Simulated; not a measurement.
# La2Se2, PBE: a self-consistent calculation at fixed positions

Program: an electronic-structure code (development build), plane waves with its own PAW datasets. The cell is strained, with displaced atoms. It was generated, and needn't be a real material.

## Input

Lengths are in Å, energies in eV and positions fractional. Keys for the starting density, mixing and convergence are left out.

```yaml
crystal:
  lattice:
    - [-3.131827, 6.179393, 3.194372]
    - [3.029477, -0.007046, 3.106113]
    - [3.013629, 3.026196, 0.008803]
  atoms:
    - { symbol: La, position: [0.995584, 0.909234, 0.051689] }
    - { symbol: La, position: [0.535894, 0.456772, 0.015078] }
    - { symbol: Se, position: [0.28245, 0.786397, 0.453472] }
    - { symbol: Se, position: [0.754911, 0.261879, 0.39374] }
kpoints:
  mp_grid: { grid: [3, 5, 5], shift: [0.0, 0.5, 0.5] }
magnetization:
  spin_polarized: false
scf:
  occupations: { method: cold, width: 0.2213 }
  lower_state_search: "off"
hamiltonian:
  pseudopotentials: { kind: paw }
  xc: pbe
basis:
  ecutwfc: 420
```

## Result

- Free energy: -23444.6852 eV per cell, -5861.1713 eV per atom (its zero depends on the PAW datasets)
- Energy extrapolated to zero smearing: -23444.6831 eV per cell
- Valence electrons: 54
- k-points at the start of the run: 38
- Spin: not polarised

Electrons near each atom are the smooth valence density's integral over a sphere (radii in Å: La 1.40, Se 1.40). The spheres may overlap, only waves up to 11 Å⁻¹ are summed, and the values aren't ionic charges.

| Atom | Electrons |
|---|---|
| La 1 | 8.24 |
| La 2 | 8.37 |
| Se 3 | 15.10 |
| Se 4 | 15.34 |

Long-wave Fourier components of the smooth valence density, as its integral over the cell times exp(-iG·r), in electrons:

| h k l | d, Å | Re | Im |
|---|---|---|---|
| 1 0 0 | 7.224 | -2.34 | 2.57 |
| 0 1 0 | 3.730 | 1.19 | 1.25 |
| 1 0 1 | 3.660 | 6.20 | 2.56 |
| 0 1 1 | 3.657 | -6.19 | -1.76 |
| 2 0 0 | 3.612 | -13.4 | 3.60 |
| 1 -1 0 | 3.545 | -15.2 | -6.01 |
| 1 1 1 | 3.532 | -12.0 | -3.62 |
| 0 0 1 | 3.519 | -11.0 | -13.0 |
| 1 1 0 | 3.123 | 29.1 | -3.28 |
| 2 0 1 | 3.059 | 27.5 | 1.78 |
| 1 -1 -1 | 3.046 | 27.4 | -11.8 |
| 2 1 1 | 2.842 | 8.88 | 2.91 |
| 1 0 -1 | 2.826 | -2.02 | 2.87 |
| 2 -1 0 | 2.822 | 2.46 | 0.42 |

This state isn't known to be the ground state.
